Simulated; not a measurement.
# C2NH7, r2SCAN: a self-consistent calculation at fixed positions

Program: an electronic-structure code (development build), plane waves with its own PAW datasets. The system is an isolated atom, molecule or cluster in a periodic box.

## Input

Lengths are in Å, energies in eV and positions fractional. Keys for the starting density, mixing and convergence are left out.

```yaml
crystal:
  lattice:
    - [11.415501, 0.0, 0.0]
    - [0.0, 11.248853, 0.0]
    - [0.0, 0.0, 10.980204]
  atoms:
    - { symbol: C, position: [0.567009538, 0.437645646, 0.44712189] }
    - { symbol: C, position: [0.524485714, 0.536455865, 0.541556175] }
    - { symbol: "N", position: [0.398575679, 0.569635375, 0.514237203] }
    - { symbol: H, position: [0.530088696, 0.46845456, 0.364586771] }
    - { symbol: H, position: [0.521618998, 0.355879597, 0.472724556] }
    - { symbol: H, position: [0.649315684, 0.43789244, 0.45326302] }
    - { symbol: H, position: [0.532284009, 0.500191819, 0.635413229] }
    - { symbol: H, position: [0.577325389, 0.609857021, 0.548557505] }
    - { symbol: H, position: [0.350684316, 0.51139709, 0.574041579] }
    - { symbol: H, position: [0.387546573, 0.644120403, 0.553161422] }
kpoints:
  mp_grid: { grid: [1, 1, 1], shift: [0.0, 0.0, 0.0] }
magnetization:
  spin_polarized: false
scf:
  occupations: { method: fixed }
  lower_state_search: "off"
hamiltonian:
  pseudopotentials: { kind: paw }
  xc: r2scan
basis:
  ecutwfc: 500
```

## Result

- Free energy: -1000.2936 eV per cell, -100.0294 eV per atom (its zero depends on the PAW datasets)
- Valence electrons: 20
- k-points at the start of the run: 1
- Spin: not polarised

Electrons near each atom are the smooth valence density's integral over a sphere (radii in Å: C 1.06, N 1.02, H 0.66). The spheres may overlap, only waves up to 11 Å⁻¹ are summed, and the values aren't ionic charges.

| Atom | Electrons |
|---|---|
| C 1 | 4.76 |
| C 2 | 4.62 |
| N 3 | 5.43 |
| H 4 | 0.92 |
| H 5 | 0.88 |
| H 6 | 1.09 |
| H 7 | 0.88 |
| H 8 | 0.98 |
| H 9 | 0.88 |
| H 10 | 1.12 |

Long-wave Fourier components of the smooth valence density, as its integral over the cell times exp(-iG·r), in electrons:

| h k l | d, Å | Re | Im |
|---|---|---|---|
| 1 0 0 | 11.415 | -16.8 | -0.43 |
| 0 1 0 | 11.249 | -17.5 | 1.59 |
| 0 0 1 | 10.980 | -18.0 | 0.59 |
| 1 1 0 | 8.012 | 17.1 | -0.85 |
| 1 -1 0 | 8.012 | 12.4 | 1.43 |
| 1 0 1 | 7.914 | 16.3 | 0.11 |
| 1 0 -1 | 7.914 | 14.0 | 1.08 |
| 0 1 1 | 7.857 | 14.1 | -2.15 |
| 0 1 -1 | 7.857 | 17.3 | -1.04 |
| 1 1 1 | 6.472 | -15.0 | 1.00 |
| 1 1 -1 | 6.472 | -15.8 | 0.43 |
| 1 -1 1 | 6.472 | -13.3 | -0.96 |
| 1 -1 -1 | 6.472 | -8.62 | -2.26 |
| 2 0 0 | 5.708 | 9.48 | -0.13 |

This state isn't known to be the ground state.
